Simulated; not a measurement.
# F4S8, r2SCAN: a self-consistent calculation at fixed positions

Program: an electronic-structure code (development build), plane waves with its own PAW datasets. The cell is a known structure type with other elements put in, at an estimated volume, with no exact symmetry. It was generated, and needn't be a real material.

## Input

Lengths are in Å, energies in eV and positions fractional. Keys for the starting density, mixing and convergence are left out.

```yaml
crystal:
  lattice:
    - [5.39018174, 0.00333597, 0.01938509]
    - [0.00185589, 3.02033667, -0.00587799]
    - [0.04341695, -0.02365807, 12.24993547]
  atoms:
    - { symbol: F, position: [0.539919, 0.937763, 0.99435] }
    - { symbol: F, position: [0.426232, 0.469681, 0.488654] }
    - { symbol: F, position: [0.887061, 0.437864, 0.009225] }
    - { symbol: F, position: [0.092824, 0.981613, 0.518222] }
    - { symbol: S, position: [0.28174, 0.464651, 0.12012] }
    - { symbol: S, position: [0.701803, 0.96135, 0.580194] }
    - { symbol: S, position: [0.375511, 0.05392, 0.33214] }
    - { symbol: S, position: [0.619751, 0.478276, 0.847825] }
    - { symbol: S, position: [0.827889, 0.450126, 0.412155] }
    - { symbol: S, position: [0.157285, 0.973861, 0.885489] }
    - { symbol: S, position: [0.832273, 0.998053, 0.144555] }
    - { symbol: S, position: [0.222114, 0.62781, 0.64109] }
kpoints:
  mp_grid: { grid: [4, 6, 2], shift: [0.5, 0.5, 0.0] }
magnetization:
  spin_polarized: false
scf:
  occupations: { method: fermi_dirac, width: 0.057 }
hamiltonian:
  pseudopotentials: { kind: paw }
  xc: r2scan
basis:
  ecutwfc: 500
```

## Result

- Free energy: -10461.9189 eV per cell, -871.8266 eV per atom (its zero depends on the PAW datasets)
- Energy extrapolated to zero smearing: -10461.8544 eV per cell
- Valence electrons: 76
- k-points at the start of the run: 24
- Spin: not polarised

Electrons near each atom are the smooth valence density's integral over a sphere (radii in Å: F 0.96, S 1.32). The spheres may overlap, only waves up to 11 Å⁻¹ are summed, and the values aren't ionic charges.

| Atom | Electrons |
|---|---|
| F 1 | 6.58 |
| F 2 | 6.63 |
| F 3 | 6.59 |
| F 4 | 6.65 |
| S 5 | 4.73 |
| S 6 | 4.82 |
| S 7 | 4.74 |
| S 8 | 4.70 |
| S 9 | 4.83 |
| S 10 | 4.72 |
| S 11 | 4.73 |
| S 12 | 4.83 |

Long-wave Fourier components of the smooth valence density, as its integral over the cell times exp(-iG·r), in electrons:

| h k l | d, Å | Re | Im |
|---|---|---|---|
| 0 0 1 | 12.250 | -0.94 | -0.62 |
| 0 0 2 | 6.125 | 25.4 | -1.28 |
| 1 0 0 | 5.390 | -2.89 | -1.14 |
| 1 0 1 | 4.947 | 1.16 | 7.60 |
| 1 0 -1 | 4.921 | -0.86 | 7.59 |
| 0 0 3 | 4.083 | -3.80 | 1.80 |
| 1 0 2 | 4.061 | -0.77 | -2.13 |
| 1 0 -2 | 4.032 | 1.31 | 7.37 |
| 1 0 3 | 3.266 | 0.46 | 4.93 |
| 1 0 -3 | 3.244 | -4.27 | 5.15 |
| 0 0 4 | 3.062 | 5.76 | -2.78 |
| 0 1 0 | 3.020 | 0.77 | -0.12 |
| 0 1 -1 | 2.935 | 3.34 | -0.30 |
| 0 1 1 | 2.930 | -3.31 | -0.41 |

This state isn't known to be the ground state.
